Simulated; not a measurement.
# Eu2Ir2Bi8, a composed functional: a self-consistent calculation at fixed positions

Program: an electronic-structure code (development build), plane waves with its own PAW datasets. The cell is a known structure type with other elements put in, at an estimated volume. It was generated, and needn't be a real material.

## Input

Lengths are in Å, energies in eV and positions fractional. Keys for the starting density, mixing and convergence are left out.

```yaml
crystal:
  lattice:
    - [4.750549, 0.0, 0.0]
    - [2.375274, -8.882222, 0.0]
    - [0.0, 0.0, -7.60771]
  atoms:
    - { symbol: Eu, position: [0.3748, 0.2504, 0.75] }
    - { symbol: Eu, position: [0.6252, 0.7496, 0.25] }
    - { symbol: Ir, position: [0.71906, 0.56188, 0.75] }
    - { symbol: Ir, position: [0.28094, 0.43812, 0.25] }
    - { symbol: Bi, position: [0.18587, 0.62826, 0.9552] }
    - { symbol: Bi, position: [0.81413, 0.37174, 0.4552] }
    - { symbol: Bi, position: [0.81413, 0.37174, 0.0448] }
    - { symbol: Bi, position: [0.18587, 0.62826, 0.5448] }
    - { symbol: Bi, position: [0.56541, 0.86918, 0.75] }
    - { symbol: Bi, position: [0.43459, 0.13082, 0.25] }
    - { symbol: Bi, position: [0.0, 0.0, 0.0] }
    - { symbol: Bi, position: [0.0, 0.0, 0.5] }
kpoints:
  mp_grid: { grid: [4, 2, 3], shift: [0.0, 0.0, 0.0] }
magnetization:
  spin_polarized: false
scf:
  occupations: { method: fermi_dirac }
  lower_state_search: "off"
hamiltonian:
  pseudopotentials: { kind: paw }
  xc: { exchange: rpbe, correlation: vwn5 }
basis:
  ecutwfc: 420
```

## Result

- Free energy: -141857.1821 eV per cell, -11821.4318 eV per atom (its zero depends on the PAW datasets)
- Energy extrapolated to zero smearing: -141856.7435 eV per cell
- Valence electrons: 188
- k-points at the start of the run: 12
- Spin: not polarised

Electrons near each atom are the smooth valence density's integral over a sphere (radii in Å: Eu 1.40, Ir 1.40, Bi 1.40). The spheres may overlap, only waves up to 11 Å⁻¹ are summed, and the values aren't ionic charges.

| Atom | Electrons |
|---|---|
| Eu 1 | 14.76 |
| Eu 2 | 14.76 |
| Ir 3 | 16.03 |
| Ir 4 | 16.03 |
| Bi 5 | 12.98 |
| Bi 6 | 12.98 |
| Bi 7 | 12.98 |
| Bi 8 | 12.98 |
| Bi 9 | 12.95 |
| Bi 10 | 12.95 |
| Bi 11 | 12.91 |
| Bi 12 | 12.91 |

Long-wave Fourier components of the smooth valence density, as its integral over the cell times exp(-iG·r), in electrons:

| h k l | d, Å | Re | Im |
|---|---|---|---|
| 0 1 0 | 8.882 | -21.5 | 0.00 |
| 0 1 1 | 5.778 | -10.9 | 0.00 |
| 0 1 -1 | 5.778 | 10.9 | 0.00 |
| 1 0 0 | 4.589 | -3.96 | 0.00 |
| 1 1 0 | 4.589 | -3.97 | 0.00 |
| 0 2 0 | 4.441 | 12.3 | 0.00 |
| 1 0 1 | 3.930 | -5.56 | 0.00 |
| 1 0 -1 | 3.930 | 5.56 | 0.00 |
| 1 1 1 | 3.930 | 5.56 | 0.00 |
| 1 1 -1 | 3.930 | -5.56 | 0.00 |
| 0 2 1 | 3.835 | 8.26 | 0.00 |
| 0 2 -1 | 3.835 | -8.26 | 0.00 |
| 0 0 2 | 3.804 | -14.2 | 0.00 |
| 1 -1 0 | 3.705 | 6.07 | 0.00 |

This state isn't known to be the ground state.
